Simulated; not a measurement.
# Ni6Se2, r2SCAN: a self-consistent calculation at fixed positions

Program: an electronic-structure code (development build), plane waves with its own PAW datasets. The cell is a known structure type with other elements put in, then strained and with its atoms displaced. It was generated, and needn't be a real material.

## Input

Lengths are in Å, energies in eV and positions fractional. Keys for the starting density, mixing and convergence are left out.

```yaml
crystal:
  lattice:
    - [5.593654, -0.07115, -0.020817]
    - [-2.858445, 4.941779, -0.018519]
    - [-0.016886, -0.027094, 4.626241]
  atoms:
    - { symbol: Ni, position: [0.863139, 0.640564, 0.22442] }
    - { symbol: Ni, position: [0.165398, 0.843807, 0.744844] }
    - { symbol: Ni, position: [0.330696, 0.163047, 0.271426] }
    - { symbol: Ni, position: [0.219645, 0.334714, 0.669856] }
    - { symbol: Ni, position: [0.860718, 0.158513, 0.260115] }
    - { symbol: Ni, position: [0.635477, 0.794794, 0.782745] }
    - { symbol: Se, position: [0.36765, 0.699322, 0.1911] }
    - { symbol: Se, position: [0.684247, 0.324987, 0.769716] }
kpoints:
  mp_grid: { grid: [4, 4, 4], shift: [0.0, 0.0, 0.5] }
magnetization:
  spin_polarized: false
scf:
  occupations: { method: fermi_dirac }
  lower_state_search: "off"
hamiltonian:
  pseudopotentials: { kind: paw }
  xc: r2scan
basis:
  ecutwfc: 500
```

## Result

- Free energy: -46023.4657 eV per cell, -5752.9332 eV per atom (its zero depends on the PAW datasets)
- Energy extrapolated to zero smearing: -46023.2135 eV per cell
- Valence electrons: 140
- k-points at the start of the run: 32
- Spin: not polarised

Electrons near each atom are the smooth valence density's integral over a sphere (radii in Å: Ni 1.38, Se 1.40). The spheres may overlap, only waves up to 11 Å⁻¹ are summed, and the values aren't ionic charges.

| Atom | Electrons |
|---|---|
| Ni 1 | 17.26 |
| Ni 2 | 17.24 |
| Ni 3 | 17.31 |
| Ni 4 | 17.39 |
| Ni 5 | 17.25 |
| Ni 6 | 17.37 |
| Se 7 | 14.96 |
| Se 8 | 14.86 |

Long-wave Fourier components of the smooth valence density, as its integral over the cell times exp(-iG·r), in electrons:

| h k l | d, Å | Re | Im |
|---|---|---|---|
| 1 -1 0 | 4.912 | 4.48 | -3.43 |
| 0 1 0 | 4.905 | 1.78 | 0.95 |
| 1 0 0 | 4.806 | -0.92 | -4.69 |
| 0 0 1 | 4.626 | 0.93 | -1.13 |
| 0 1 -1 | 3.385 | 6.40 | 17.9 |
| 1 -1 -1 | 3.369 | -5.18 | -4.14 |
| 1 -1 1 | 3.366 | -8.16 | 2.95 |
| 1 0 -1 | 3.354 | -9.89 | 18.9 |
| 0 1 1 | 3.345 | -8.11 | 12.8 |
| 1 0 1 | 3.312 | -0.11 | 1.88 |
| 1 -2 0 | 2.854 | -3.53 | 8.08 |
| 2 -1 0 | 2.796 | -9.61 | -18.1 |
| 1 1 0 | 2.792 | -4.56 | -8.61 |
| 2 -2 0 | 2.456 | -45.6 | 12.4 |

This state isn't known to be the ground state.
